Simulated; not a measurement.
# Nb2S2Al, r2SCAN: a self-consistent calculation at fixed positions

Program: an electronic-structure code (development build), plane waves with its own PAW datasets. The cell is a known structure type with other elements put in, at an estimated volume. It was generated, and needn't be a real material.

## Input

Lengths are in Å, energies in eV and positions fractional. Keys for the starting density, mixing and convergence are left out.

```yaml
crystal:
  lattice:
    - [3.410822, 0.0, 0.0]
    - [-1.705411, 2.953861, 0.0]
    - [0.0, 0.0, 8.917801]
  atoms:
    - { symbol: Nb, position: [0.3333, 0.6667, 0.141] }
    - { symbol: Nb, position: [0.6667, 0.3333, 0.859] }
    - { symbol: S, position: [0.3333, 0.6667, 0.667] }
    - { symbol: S, position: [0.6667, 0.3333, 0.333] }
    - { symbol: Al, position: [0.0, 0.0, 0.0] }
kpoints:
  mp_grid: { grid: [6, 6, 2], shift: [0.0, 0.0, 0.5] }
magnetization:
  spin_polarized: false
scf:
  occupations: { method: fermi_dirac, width: 0.0545 }
  lower_state_search: "off"
hamiltonian:
  pseudopotentials: { kind: paw }
  xc: r2scan
basis:
  ecutwfc: 500
```

## Result

- Free energy: -11479.2284 eV per cell, -2295.8457 eV per atom (its zero depends on the PAW datasets)
- Energy extrapolated to zero smearing: -11479.2169 eV per cell
- Valence electrons: 41
- k-points at the start of the run: 21
- Spin: not polarised

Electrons near each atom are the smooth valence density's integral over a sphere (radii in Å: Nb 1.40, S 1.32, Al 1.40). The spheres may overlap, only waves up to 11 Å⁻¹ are summed, and the values aren't ionic charges.

| Atom | Electrons |
|---|---|
| Nb 1 | 11.64 |
| Nb 2 | 11.64 |
| S 3 | 5.22 |
| S 4 | 5.22 |
| Al 5 | 3.71 |

Long-wave Fourier components of the smooth valence density, as its integral over the cell times exp(-iG·r), in electrons:

| h k l | d, Å | Re | Im |
|---|---|---|---|
| 0 0 1 | 8.918 | 12.2 | 0.00 |
| 0 0 2 | 4.459 | -6.25 | 0.00 |
| 0 0 3 | 2.973 | -6.11 | 0.00 |
| 0 1 0 | 2.954 | -8.62 | 0.00 |
| 1 0 0 | 2.954 | -8.62 | 0.00 |
| 1 -1 0 | 2.954 | -8.63 | 0.00 |
| 1 0 1 | 2.804 | -7.34 | 0.00 |
| 1 0 -1 | 2.804 | 2.50 | 0.00 |
| 0 1 1 | 2.804 | 2.50 | 0.00 |
| 0 1 -1 | 2.804 | -7.34 | 0.00 |
| 1 -1 1 | 2.804 | 2.49 | 0.00 |
| 1 -1 -1 | 2.804 | -7.34 | 0.00 |
| 0 1 2 | 2.462 | 13.4 | 0.00 |
| 0 1 -2 | 2.462 | -9.34 | 0.00 |

This state isn't known to be the ground state.
